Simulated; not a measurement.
# Pd12Sc4, r2SCAN: a self-consistent calculation at fixed positions

Program: an electronic-structure code (development build), plane waves with its own PAW datasets. The cell is strained, with displaced atoms. It was generated, and needn't be a real material.

## Input

Lengths are in Å, energies in eV and positions fractional. Keys for the starting density, mixing and convergence are left out.

```yaml
crystal:
  lattice:
    - [3.980934, -0.015068, -4.03558]
    - [-0.041673, 8.094217, -0.011537]
    - [4.021353, -0.026605, 4.075999]
  atoms:
    - { symbol: Pd, position: [0.253197, 0.267226, 0.753635] }
    - { symbol: Pd, position: [0.24636, 0.735087, 0.785464] }
    - { symbol: Pd, position: [0.750557, 0.26786, 0.245489] }
    - { symbol: Pd, position: [0.727445, 0.752645, 0.232768] }
    - { symbol: Pd, position: [0.031529, 0.995695, 0.467296] }
    - { symbol: Pd, position: [0.966923, 0.5072, 0.533839] }
    - { symbol: Pd, position: [0.457857, 0.008469, 0.017828] }
    - { symbol: Pd, position: [0.496901, 0.500129, 0.999064] }
    - { symbol: Pd, position: [0.227104, 0.23683, 0.258892] }
    - { symbol: Pd, position: [0.301194, 0.774599, 0.246529] }
    - { symbol: Pd, position: [0.73608, 0.240908, 0.751425] }
    - { symbol: Pd, position: [0.747205, 0.751675, 0.771269] }
    - { symbol: Sc, position: [0.982103, 0.979864, 0.990254] }
    - { symbol: Sc, position: [0.984729, 0.467485, 0.987899] }
    - { symbol: Sc, position: [0.499417, 0.000267, 0.529051] }
    - { symbol: Sc, position: [0.422683, 0.494107, 0.472532] }
kpoints:
  mp_grid: { grid: [3, 3, 3], shift: [0.5, 0.5, 0.0] }
magnetization:
  spin_polarized: false
scf:
  occupations: { method: fermi_dirac }
  lower_state_search: "off"
hamiltonian:
  pseudopotentials: { kind: paw }
  xc: r2scan
basis:
  ecutwfc: 500
```

## Result

- Free energy: -92402.9172 eV per cell, -5775.1823 eV per atom (its zero depends on the PAW datasets)
- Energy extrapolated to zero smearing: -92402.7993 eV per cell
- Valence electrons: 260
- k-points at the start of the run: 14
- Spin: not polarised

Electrons near each atom are the smooth valence density's integral over a sphere (radii in Å: Pd 1.40, Sc 1.40). The spheres may overlap, only waves up to 11 Å⁻¹ are summed, and the values aren't ionic charges.

| Atom | Electrons |
|---|---|
| Pd 1 | 17.44 |
| Pd 2 | 17.41 |
| Pd 3 | 17.37 |
| Pd 4 | 17.44 |
| Pd 5 | 17.38 |
| Pd 6 | 17.38 |
| Pd 7 | 17.48 |
| Pd 8 | 17.44 |
| Pd 9 | 17.47 |
| Pd 10 | 17.58 |
| Pd 11 | 17.39 |
| Pd 12 | 17.39 |
| Sc 13 | 9.62 |
| Sc 14 | 9.70 |
| Sc 15 | 9.59 |
| Sc 16 | 9.62 |

Long-wave Fourier components of the smooth valence density, as its integral over the cell times exp(-iG·r), in electrons:

| h k l | d, Å | Re | Im |
|---|---|---|---|
| 0 1 0 | 8.094 | 0.24 | -0.81 |
| 0 0 1 | 5.725 | 8.58 | -0.63 |
| 1 0 0 | 5.668 | -5.62 | -5.94 |
| 0 1 -1 | 4.695 | -0.59 | 14.2 |
| 1 -1 0 | 4.655 | 0.11 | -0.58 |
| 0 1 1 | 4.654 | -0.18 | -4.19 |
| 1 1 0 | 4.631 | -2.07 | -12.1 |
| 1 0 -1 | 4.056 | -23.4 | -3.12 |
| 0 2 0 | 4.047 | -24.5 | 8.35 |
| 1 0 1 | 4.001 | -26.9 | 7.45 |
| 1 1 -1 | 3.630 | 19.3 | 3.74 |
| 1 -1 -1 | 3.622 | -1.26 | 6.64 |
| 1 -1 1 | 3.601 | 2.13 | -5.88 |
| 1 1 1 | 3.572 | -14.5 | -7.67 |

This state isn't known to be the ground state.
